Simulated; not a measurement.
# PdHg, r2SCAN: a self-consistent calculation at fixed positions

Program: an electronic-structure code (development build), plane waves with its own PAW datasets. The cell is a known structure type with other elements put in, at an estimated volume. It was generated, and needn't be a real material.

## Input

Lengths are in Å, energies in eV and positions fractional. Keys for the starting density, mixing and convergence are left out.

```yaml
crystal:
  lattice:
    - [0.0, 2.73720933, 2.73720933]
    - [2.73720933, 0.0, 2.73720933]
    - [2.73720933, 2.73720933, 0.0]
  atoms:
    - { symbol: Pd, position: [0.25, 0.25, 0.25] }
    - { symbol: Hg, position: [0.0, 0.0, 0.0] }
kpoints:
  mp_grid: { grid: [6, 6, 6], shift: [0.0, 0.0, 0.0] }
magnetization:
  spin_polarized: false
scf:
  occupations: { method: methfessel_paxton, width: 0.1862 }
  lower_state_search: "off"
hamiltonian:
  pseudopotentials: { kind: paw }
  xc: r2scan
basis:
  ecutwfc: 500
```

## Result

- Free energy: -20811.1859 eV per cell, -10405.5929 eV per atom (its zero depends on the PAW datasets)
- Energy extrapolated to zero smearing: -20811.1855 eV per cell
- Valence electrons: 38
- k-points at the start of the run: 16
- Spin: not polarised

Electrons near each atom are the smooth valence density's integral over a sphere (radii in Å: Pd 1.40, Hg 1.40). The spheres may overlap, only waves up to 11 Å⁻¹ are summed, and the values aren't ionic charges.

| Atom | Electrons |
|---|---|
| Pd 1 | 17.82 |
| Hg 2 | 19.15 |

Long-wave Fourier components of the smooth valence density, as its integral over the cell times exp(-iG·r), in electrons:

| h k l | d, Å | Re | Im |
|---|---|---|---|
| 0 1 0 | 3.161 | 13.0 | -12.2 |
| 1 0 0 | 3.161 | 13.0 | -12.2 |
| 1 1 1 | 3.161 | 13.0 | 12.2 |
| 0 0 1 | 3.161 | 13.0 | -12.2 |
| 0 1 1 | 2.737 | 0.69 | 0.00 |
| 1 0 1 | 2.737 | 0.69 | 0.00 |
| 1 1 0 | 2.737 | 0.69 | 0.00 |
| 1 1 2 | 1.935 | 14.5 | 0.00 |
| 1 -1 0 | 1.935 | 14.5 | 0.00 |
| 0 1 -1 | 1.935 | 14.5 | 0.00 |
| 1 0 -1 | 1.935 | 14.5 | 0.00 |
| 1 2 1 | 1.935 | 14.5 | 0.00 |
| 2 1 1 | 1.935 | 14.5 | 0.00 |
| 0 2 1 | 1.651 | 5.40 | 5.28 |

This state isn't known to be the ground state.
